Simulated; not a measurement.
# Cd8Ca4Sb8, PBE: a self-consistent calculation at fixed positions

Program: an electronic-structure code (development build), plane waves with its own PAW datasets. The cell is disordered. It was generated, and needn't be a real material.

## Input

Lengths are in Å, energies in eV and positions fractional. Keys for the starting density, mixing and convergence are left out.

```yaml
crystal:
  lattice:
    - [9.418332, -1.405835, 1.665028]
    - [-2.033747, 8.577644, 0.30498]
    - [1.049977, -2.214533, 8.224547]
  atoms:
    - { symbol: Cd, position: [0.62482, 0.095475, 0.809607] }
    - { symbol: Cd, position: [0.031771, 0.116616, 0.269932] }
    - { symbol: Cd, position: [0.728228, 0.882368, 0.46791] }
    - { symbol: Cd, position: [0.162062, 0.292985, 0.588354] }
    - { symbol: Cd, position: [0.896808, 0.577796, 0.278572] }
    - { symbol: Cd, position: [0.559478, 0.354511, 0.365744] }
    - { symbol: Cd, position: [0.403286, 0.621233, 0.482646] }
    - { symbol: Cd, position: [0.245577, 0.984775, 0.807932] }
    - { symbol: Ca, position: [0.886629, 0.786297, 0.007034] }
    - { symbol: Ca, position: [0.698335, 0.583675, 0.680908] }
    - { symbol: Ca, position: [0.42168, 0.97019, 0.401461] }
    - { symbol: Ca, position: [0.474103, 0.392421, 0.036601] }
    - { symbol: Sb, position: [0.063305, 0.608568, 0.585582] }
    - { symbol: Sb, position: [0.135586, 0.300293, 0.961752] }
    - { symbol: Sb, position: [0.23815, 0.613929, 0.216896] }
    - { symbol: Sb, position: [0.265898, 0.658042, 0.863756] }
    - { symbol: Sb, position: [0.548088, 0.813331, 0.010783] }
    - { symbol: Sb, position: [0.90073, 0.40218, 0.871731] }
    - { symbol: Sb, position: [0.792983, 0.177239, 0.139654] }
    - { symbol: Sb, position: [0.972307, 0.940397, 0.659267] }
kpoints:
  mp_grid: { grid: [2, 3, 3], shift: [0.0, 0.0, 0.0] }
magnetization:
  spin_polarized: false
scf:
  occupations: { method: fermi_dirac }
  lower_state_search: "off"
hamiltonian:
  pseudopotentials: { kind: paw }
  xc: pbe
basis:
  ecutwfc: 420
```

## Result

- Free energy: -125179.7980 eV per cell, -6258.9899 eV per atom (its zero depends on the PAW datasets)
- Energy extrapolated to zero smearing: -125179.6230 eV per cell
- Valence electrons: 320
- k-points at the start of the run: 10
- Spin: not polarised

Electrons near each atom are the smooth valence density's integral over a sphere (radii in Å: Cd 1.40, Ca 1.40, Sb 1.40). The spheres may overlap, only waves up to 11 Å⁻¹ are summed, and the values aren't ionic charges.

| Atom | Electrons |
|---|---|
| Cd 1 | 18.62 |
| Cd 2 | 18.63 |
| Cd 3 | 18.64 |
| Cd 4 | 18.65 |
| Cd 5 | 18.65 |
| Cd 6 | 18.70 |
| Cd 7 | 18.69 |
| Cd 8 | 18.65 |
| Ca 9 | 8.36 |
| Ca 10 | 8.38 |
| Ca 11 | 8.33 |
| Ca 12 | 8.34 |
| Sb 13 | 13.02 |
| Sb 14 | 13.02 |
| Sb 15 | 13.08 |
| Sb 16 | 12.98 |
| Sb 17 | 13.07 |
| Sb 18 | 13.03 |
| Sb 19 | 12.99 |
| Sb 20 | 13.00 |

Long-wave Fourier components of the smooth valence density, as its integral over the cell times exp(-iG·r), in electrons:

| h k l | d, Å | Re | Im |
|---|---|---|---|
| 1 0 0 | 8.714 | 19.1 | -5.80 |
| 0 1 0 | 8.139 | -8.33 | 3.01 |
| 0 0 1 | 8.037 | -13.1 | 5.71 |
| 1 -1 0 | 7.137 | -4.21 | 34.2 |
| 1 0 1 | 6.854 | 26.8 | 4.89 |
| 1 -1 1 | 6.559 | -26.1 | -10.2 |
| 0 1 -1 | 6.193 | 14.2 | -39.9 |
| 0 1 1 | 5.339 | 4.38 | 7.25 |
| 1 0 -1 | 5.269 | -18.1 | -0.74 |
| 1 1 0 | 5.206 | -0.09 | 5.05 |
| 2 -1 1 | 4.625 | 3.60 | -27.8 |
| 1 -1 -1 | 4.613 | -35.0 | 11.3 |
| 1 1 1 | 4.494 | 7.55 | -33.9 |
| 2 -1 0 | 4.449 | 35.3 | -7.75 |

This state isn't known to be the ground state.
